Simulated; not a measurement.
# Pt, PBE: a self-consistent calculation at fixed positions

Program: an electronic-structure code (development build), plane waves with its own PAW datasets. The cell is a known structure type with other elements put in, at an estimated volume. It was generated, and needn't be a real material.

## Input

Lengths are in Å, energies in eV and positions fractional. Keys for the starting density, mixing and convergence are left out.

```yaml
crystal:
  lattice:
    - [0.0, 3.104895, 0.0]
    - [3.104895, 0.0, 0.0]
    - [1.552447, 1.552447, -2.60623]
  atoms:
    - { symbol: Pt, position: [0.0, 0.0, 0.0] }
kpoints:
  mp_grid: { grid: [7, 7, 7], shift: [0.0, 0.0, 0.0] }
magnetization:
  spin_polarized: false
scf:
  occupations: { method: fermi_dirac }
  lower_state_search: "off"
hamiltonian:
  pseudopotentials: { kind: paw }
  xc: pbe
basis:
  ecutwfc: 420
```

## Result

- Free energy: -12521.5148 eV per cell, -12521.5148 eV per atom (its zero depends on the PAW datasets)
- Energy extrapolated to zero smearing: -12521.4762 eV per cell
- Valence electrons: 18
- k-points at the start of the run: 40
- Spin: not polarised

Electrons near each atom are the smooth valence density's integral over a sphere (radii in Å: Pt 1.40). The spheres may overlap, only waves up to 11 Å⁻¹ are summed, and the values aren't ionic charges.

| Atom | Electrons |
|---|---|
| Pt 1 | 16.41 |

Long-wave Fourier components of the smooth valence density, as its integral over the cell times exp(-iG·r), in electrons:

| h k l | d, Å | Re | Im |
|---|---|---|---|
| 0 1 0 | 2.667 | 9.56 | 0.00 |
| 0 1 1 | 2.667 | 9.56 | 0.00 |
| 1 0 0 | 2.667 | 9.56 | 0.00 |
| 1 0 1 | 2.667 | 9.56 | 0.00 |
| 0 0 1 | 2.606 | 9.32 | 0.00 |
| 1 1 1 | 2.196 | 7.47 | 0.00 |
| 1 -1 0 | 2.196 | 7.47 | 0.00 |
| 1 1 0 | 1.679 | 4.54 | 0.00 |
| 1 1 2 | 1.679 | 4.54 | 0.00 |
| 1 -1 1 | 1.679 | 4.54 | 0.00 |
| 1 -1 -1 | 1.679 | 4.54 | 0.00 |
| 0 2 1 | 1.552 | 3.71 | 0.00 |
| 2 0 1 | 1.552 | 3.71 | 0.00 |
| 0 1 -1 | 1.516 | 3.48 | 0.00 |

This state isn't known to be the ground state.
